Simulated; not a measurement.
# NdFeO2, a composed functional: a self-consistent calculation at fixed positions

Program: an electronic-structure code (development build), plane waves with its own PAW datasets. The cell is a known structure type with other elements put in, at an estimated volume. It was generated, and needn't be a real material.

## Input

Lengths are in Å, energies in eV and positions fractional. Keys for the starting density, mixing and convergence are left out.

```yaml
crystal:
  lattice:
    - [4.015043, 0.0, 0.0]
    - [0.0, 4.015043, 0.0]
    - [0.0, 0.0, 3.461451]
  atoms:
    - { symbol: Nd, position: [0.5, 0.5, 0.5] }
    - { symbol: Fe, position: [0.0, 0.0, 0.0] }
    - { symbol: O, position: [0.5, 0.0, 0.0] }
    - { symbol: O, position: [0.0, 0.5, 0.0] }
kpoints:
  mp_grid: { grid: [3, 3, 3], shift: [0, 0, 0] }
magnetization:
  spin_polarized: false
scf:
  occupations: { method: fermi_dirac, width: 0.0177 }
hamiltonian:
  pseudopotentials: { kind: paw }
  xc: { preset: r2scan0, exx: 0.208 }
basis:
  ecutwfc: 500
```

## Result

The hybrid ran on the mesh above. Its free energy and density were then corrected to a 5×5×5 mesh, by adding the change that an r2SCAN run showed between the two meshes.

- Free energy: -12962.8096 eV per cell, -3240.7024 eV per atom (its zero depends on the PAW datasets)
- Valence electrons: 42
- Spin: not polarised

Electrons near each atom are the smooth valence density's integral over a sphere (radii in Å: Nd 1.40, Fe 1.40, O 0.95). The spheres may overlap, only waves up to 11 Å⁻¹ are summed, and the values aren't ionic charges.

| Atom | Electrons |
|---|---|
| Nd 1 | 11.36 |
| Fe 2 | 15.89 |
| O 3 | 5.72 |
| O 4 | 5.71 |

Long-wave Fourier components of the smooth valence density, as its integral over the cell times exp(-iG·r), in electrons:

| h k l | d, Å | Re | Im |
|---|---|---|---|
| 0 1 0 | 4.015 | 4.29 | 0.00 |
| 1 0 0 | 4.015 | 4.26 | 0.00 |
| 0 0 1 | 3.462 | 14.4 | 0.00 |
| 1 1 0 | 2.839 | 8.36 | 0.00 |
| 1 -1 0 | 2.839 | 8.36 | 0.00 |
| 0 1 1 | 2.622 | 16.0 | 0.00 |
| 0 1 -1 | 2.622 | 16.0 | 0.00 |
| 1 0 1 | 2.622 | 16.0 | 0.00 |
| 1 0 -1 | 2.622 | 15.9 | 0.00 |
| 1 1 1 | 2.195 | -1.51 | 0.00 |
| 1 1 -1 | 2.195 | -1.54 | 0.00 |
| 1 -1 1 | 2.195 | -1.51 | 0.00 |
| 1 -1 -1 | 2.195 | -1.54 | 0.00 |
| 0 2 0 | 2.007 | 17.8 | 0.00 |

This state isn't known to be the ground state.
